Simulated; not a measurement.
# Cd6Lu2, r2SCAN: a self-consistent calculation at fixed positions

Program: an electronic-structure code (development build), plane waves with its own PAW datasets. The cell is strained, with displaced atoms. It was generated, and needn't be a real material.

## Input

Lengths are in Å, energies in eV and positions fractional. Keys for the starting density, mixing and convergence are left out.

```yaml
crystal:
  lattice:
    - [3.557315, 5.256715, -0.047918]
    - [3.534277, -5.241075, -0.016696]
    - [0.043176, 0.014164, -4.902346]
  atoms:
    - { symbol: Cd, position: [0.325147, 0.12852, 0.766922] }
    - { symbol: Cd, position: [0.714874, 0.879615, 0.236279] }
    - { symbol: Cd, position: [0.123804, 0.317889, 0.233042] }
    - { symbol: Cd, position: [0.893508, 0.703482, 0.747532] }
    - { symbol: Lu, position: [0.34862, 0.629308, 0.775914] }
    - { symbol: Lu, position: [0.641075, 0.385939, 0.261577] }
    - { symbol: Cd, position: [0.830934, 0.17977, 0.734136] }
    - { symbol: Cd, position: [0.169734, 0.814467, 0.239885] }
kpoints:
  mp_grid: { grid: [3, 3, 4], shift: [0.0, 0.0, 0.0] }
magnetization:
  spin_polarized: false
scf:
  occupations: { method: tetrahedron }
  lower_state_search: "off"
hamiltonian:
  pseudopotentials: { kind: paw }
  xc: r2scan
basis:
  ecutwfc: 500
```

## Result

- Free energy: -79098.1495 eV per cell, -9887.2687 eV per atom (its zero depends on the PAW datasets)
- Valence electrons: 170
- k-points at the start of the run: 19
- Spin: not polarised

Electrons near each atom are the smooth valence density's integral over a sphere (radii in Å: Cd 1.40, Lu 1.40). The spheres may overlap, only waves up to 11 Å⁻¹ are summed, and the values aren't ionic charges.

| Atom | Electrons |
|---|---|
| Cd 1 | 18.82 |
| Cd 2 | 18.82 |
| Cd 3 | 18.85 |
| Cd 4 | 18.85 |
| Lu 5 | 22.79 |
| Lu 6 | 22.77 |
| Cd 7 | 18.78 |
| Cd 8 | 18.82 |

Long-wave Fourier components of the smooth valence density, as its integral over the cell times exp(-iG·r), in electrons:

| h k l | d, Å | Re | Im |
|---|---|---|---|
| 1 0 0 | 5.888 | 5.01 | -0.86 |
| 0 1 0 | 5.864 | -4.63 | 1.99 |
| 1 -1 0 | 5.249 | 1.33 | -1.27 |
| 0 0 1 | 4.902 | 6.12 | -0.20 |
| 1 0 1 | 3.801 | 10.6 | -8.62 |
| 0 1 1 | 3.782 | -5.40 | 6.73 |
| 0 1 -1 | 3.740 | 5.57 | 0.27 |
| 1 0 -1 | 3.734 | -13.0 | -5.99 |
| 1 -1 1 | 3.593 | -4.54 | -1.05 |
| 1 -1 -1 | 3.572 | 7.29 | 8.50 |
| 1 1 0 | 3.545 | 13.8 | 7.16 |
| 2 -1 0 | 3.143 | -0.09 | 9.19 |
| 1 -2 0 | 3.132 | -2.17 | 0.34 |
| 2 0 0 | 2.944 | -39.6 | 4.23 |

This state isn't known to be the ground state.
